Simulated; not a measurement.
# Co2O6Sr2, r2SCAN: a self-consistent calculation at fixed positions

Program: an electronic-structure code (development build), plane waves with its own PAW datasets. The cell is a known structure type with other elements put in, at an estimated volume. It was generated, and needn't be a real material.

## Input

Lengths are in Å, energies in eV and positions fractional. Keys for the starting density, mixing and convergence are left out.

```yaml
crystal:
  lattice:
    - [3.92335434, 0.0, 3.92335434]
    - [0.0, 3.92335434, 0.0]
    - [3.92335434, 0.0, -3.92335434]
  atoms:
    - { symbol: Co, position: [0.0, 0.5, 0.5] }
    - { symbol: Co, position: [0.5, 0.5, 0.0] }
    - { symbol: O, position: [0.25, 0.5, 0.25] }
    - { symbol: O, position: [0.75, 0.5, 0.75] }
    - { symbol: O, position: [0.25, 0.5, 0.75] }
    - { symbol: O, position: [0.75, 0.5, 0.25] }
    - { symbol: O, position: [0.0, 0.0, 0.5] }
    - { symbol: O, position: [0.5, 0.0, 0.0] }
    - { symbol: Sr, position: [0.0, 0.0, 0.0] }
    - { symbol: Sr, position: [0.5, 0.0, 0.5] }
kpoints:
  mp_grid: { grid: [3, 5, 3], shift: [0.0, 0.0, 0.0] }
magnetization:
  spin_polarized: true
scf:
  occupations: { method: fermi_dirac, width: 0.0837 }
hamiltonian:
  pseudopotentials: { kind: paw }
  xc: r2scan
basis:
  ecutwfc: 500
```

## Result

- Free energy: -20788.2882 eV per cell, -2078.8288 eV per atom (its zero depends on the PAW datasets)
- Energy extrapolated to zero smearing: -20788.2357 eV per cell
- Valence electrons: 90
- k-points at the start of the run: 23 (the crystal's symmetry wasn't imposed)
- Spin: collinear
- Total spin moment of the cell: about 6.5 μB

Electrons near each atom are the smooth valence density's integral over a sphere (radii in Å: Co 1.39, O 0.95, Sr 1.40). The spheres may overlap, only waves up to 11 Å⁻¹ are summed, and the values aren't ionic charges. The spin moments are the program's own, from other spheres that don't overlap.

| Atom | Electrons | Spin moment, μB |
|---|---|---|
| Co 1 | 17.15 | 2.43 |
| Co 2 | 17.15 | 2.43 |
| O 3 | 5.64 | 0.21 |
| O 4 | 5.64 | 0.21 |
| O 5 | 5.64 | 0.21 |
| O 6 | 5.64 | 0.21 |
| O 7 | 5.64 | 0.21 |
| O 8 | 5.64 | 0.21 |
| Sr 9 | 8.00 | 0.00 |
| Sr 10 | 8.00 | 0.00 |

Long-wave Fourier components of the smooth valence density, as its integral over the cell times exp(-iG·r), in electrons:

| h k l | d, Å | Re | Im |
|---|---|---|---|
| 0 1 0 | 3.923 | -25.6 | 0.00 |
| 1 0 1 | 3.923 | -25.6 | 0.00 |
| 1 0 -1 | 3.923 | -25.6 | 0.00 |
| 0 0 2 | 2.774 | 23.4 | 0.00 |
| 1 1 1 | 2.774 | 23.4 | 0.00 |
| 1 1 -1 | 2.774 | 23.4 | 0.00 |
| 1 -1 1 | 2.774 | 23.4 | 0.00 |
| 1 -1 -1 | 2.774 | 23.4 | 0.00 |
| 2 0 0 | 2.774 | 23.4 | 0.00 |
| 0 1 2 | 2.265 | 6.38 | 0.00 |
| 0 1 -2 | 2.265 | 6.38 | 0.00 |
| 2 1 0 | 2.265 | 6.38 | 0.00 |
| 2 -1 0 | 2.265 | 6.38 | 0.00 |
| 1 1 2 | 2.097 | 0.03 | 0.00 |

This state isn't known to be the ground state.
